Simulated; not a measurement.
# Cs2Sm2Mn2Se6, PBE: a self-consistent calculation at fixed positions

Program: an electronic-structure code (development build), plane waves with its own PAW datasets. The cell is strained, with displaced atoms. It was generated, and needn't be a real material.

## Input

Lengths are in Å, energies in eV and positions fractional. Keys for the starting density, mixing and convergence are left out.

```yaml
crystal:
  lattice:
    - [4.498709, 0.10295, -0.022207]
    - [2.059546, -7.905598, -0.031945]
    - [0.058482, -0.029768, -11.459095]
  atoms:
    - { symbol: Cs, position: [0.730992, 0.520226, 0.750022] }
    - { symbol: Cs, position: [0.236557, 0.492019, 0.250387] }
    - { symbol: Sm, position: [0.006861, 0.006129, 0.011019] }
    - { symbol: Sm, position: [0.973501, 0.002689, 0.499918] }
    - { symbol: Mn, position: [0.470601, 0.079585, 0.754706] }
    - { symbol: Mn, position: [0.553456, 0.922293, 0.253137] }
    - { symbol: Se, position: [0.360906, 0.249372, 0.941936] }
    - { symbol: Se, position: [0.610864, 0.770222, 0.440854] }
    - { symbol: Se, position: [0.587468, 0.767018, 0.057228] }
    - { symbol: Se, position: [0.378519, 0.243205, 0.55855] }
    - { symbol: Se, position: [0.043925, 0.894228, 0.750747] }
    - { symbol: Se, position: [0.945502, 0.110701, 0.249668] }
kpoints:
  mp_grid: { grid: [4, 3, 2], shift: [0.0, 0.5, 0.0] }
magnetization:
  spin_polarized: false
scf:
  occupations: { method: fermi_dirac }
  lower_state_search: "off"
hamiltonian:
  pseudopotentials: { kind: paw }
  xc: pbe
basis:
  ecutwfc: 420
```

## Result

- Free energy: -68444.6881 eV per cell, -5703.7240 eV per atom (its zero depends on the PAW datasets)
- Energy extrapolated to zero smearing: -68443.7023 eV per cell
- Valence electrons: 176
- k-points at the start of the run: 14
- Spin: not polarised

Electrons near each atom are the smooth valence density's integral over a sphere (radii in Å: Cs 1.40, Sm 1.40, Mn 1.40, Se 1.40). The spheres may overlap, only waves up to 11 Å⁻¹ are summed, and the values aren't ionic charges.

| Atom | Electrons |
|---|---|
| Cs 1 | 6.69 |
| Cs 2 | 6.69 |
| Sm 3 | 13.62 |
| Sm 4 | 13.62 |
| Mn 5 | 14.06 |
| Mn 6 | 14.13 |
| Se 7 | 14.98 |
| Se 8 | 15.02 |
| Se 9 | 14.99 |
| Se 10 | 14.97 |
| Se 11 | 14.97 |
| Se 12 | 15.01 |

Long-wave Fourier components of the smooth valence density, as its integral over the cell times exp(-iG·r), in electrons:

| h k l | d, Å | Re | Im |
|---|---|---|---|
| 0 0 1 | 11.459 | 0.28 | -1.03 |
| 0 1 0 | 7.951 | 66.2 | -0.94 |
| 0 1 1 | 6.549 | 13.7 | -2.20 |
| 0 1 -1 | 6.515 | -14.9 | 1.19 |
| 0 0 2 | 5.729 | 0.61 | -0.19 |
| 0 1 2 | 4.660 | -6.23 | -1.40 |
| 0 1 -2 | 4.636 | -5.62 | -0.08 |
| 1 0 0 | 4.379 | -15.7 | 0.15 |
| 1 1 0 | 4.273 | -14.9 | 1.26 |
| 1 0 1 | 4.102 | 16.5 | -5.58 |
| 1 0 -1 | 4.079 | -16.6 | -4.00 |
| 1 1 1 | 4.019 | -17.4 | -4.95 |
| 1 1 -1 | 3.989 | 19.1 | -3.85 |
| 0 2 0 | 3.975 | -1.04 | 2.50 |

This state isn't known to be the ground state.
